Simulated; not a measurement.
# Au2Cl6Cs2, PBE: a self-consistent calculation at fixed positions

Program: an electronic-structure code (development build), plane waves with its own PAW datasets. The cell is strained, with displaced atoms. It was generated, and needn't be a real material.

## Input

Lengths are in Å, energies in eV and positions fractional. Keys for the starting density, mixing and convergence are left out.

```yaml
crystal:
  lattice:
    - [-0.038647, 7.394746, 0.036573]
    - [7.310434, -0.038647, 0.027216]
    - [3.616103, 3.651456, -5.274201]
  atoms:
    - { symbol: Au, position: [0.544772, 0.502481, 0.977046] }
    - { symbol: Cl, position: [0.252182, 0.228675, 0.509051] }
    - { symbol: Cl, position: [0.786452, 0.795101, 0.442182] }
    - { symbol: Cs, position: [0.732572, 0.241935, 0.52169] }
    - { symbol: Cs, position: [0.259303, 0.754927, 0.484374] }
    - { symbol: Cl, position: [0.254071, 0.273764, 0.034662] }
    - { symbol: Cl, position: [0.287495, 0.711897, 0.998217] }
    - { symbol: Cl, position: [0.740432, 0.745059, 0.982533] }
    - { symbol: Cl, position: [0.736372, 0.291674, 0.986839] }
    - { symbol: Au, position: [0.985057, 0.002664, 0.986177] }
kpoints:
  mp_grid: { grid: [3, 3, 4], shift: [0.5, 0.5, 0.5] }
magnetization:
  spin_polarized: false
scf:
  occupations: { method: fermi_dirac }
  lower_state_search: "off"
hamiltonian:
  pseudopotentials: { kind: paw }
  xc: pbe
basis:
  ecutwfc: 420
```

## Result

- Free energy: -44126.4986 eV per cell, -4412.6499 eV per atom (its zero depends on the PAW datasets)
- Energy extrapolated to zero smearing: -44126.4944 eV per cell
- Valence electrons: 98
- k-points at the start of the run: 18
- Spin: not polarised

Electrons near each atom are the smooth valence density's integral over a sphere (radii in Å: Au 1.40, Cl 1.28, Cs 1.40). The spheres may overlap, only waves up to 11 Å⁻¹ are summed, and the values aren't ionic charges.

| Atom | Electrons |
|---|---|
| Au 1 | 18.10 |
| Cl 2 | 6.18 |
| Cl 3 | 6.21 |
| Cs 4 | 6.68 |
| Cs 5 | 6.68 |
| Cl 6 | 6.18 |
| Cl 7 | 6.19 |
| Cl 8 | 6.27 |
| Cl 9 | 6.45 |
| Au 10 | 17.66 |

Long-wave Fourier components of the smooth valence density, as the integral over the cell of the density times exp(-iG·r), in electrons:

| h k l | d, Å | Re | Im |
|---|---|---|---|
| 1 0 0 | 6.095 | -1.58 | 5.98 |
| 0 1 0 | 6.041 | -0.92 | -0.11 |
| 1 0 1 | 6.038 | -4.01 | 5.35 |
| 0 1 1 | 5.999 | -4.30 | -0.68 |
| 0 0 1 | 5.306 | 31.1 | 2.14 |
| 1 -1 0 | 5.226 | 31.2 | -1.59 |
| 1 1 1 | 5.171 | 31.0 | 0.10 |
| 1 -1 -1 | 3.726 | 26.0 | -0.96 |
| 1 1 0 | 3.726 | 26.6 | -1.36 |
| 1 -1 1 | 3.720 | 27.5 | 0.42 |
| 2 0 1 | 3.697 | 25.7 | -1.28 |
| 1 1 2 | 3.681 | 27.1 | 3.51 |
| 0 2 1 | 3.655 | 27.7 | 3.51 |
| 1 0 -1 | 3.203 | 0.21 | 6.04 |

This state isn't known to be the ground state.
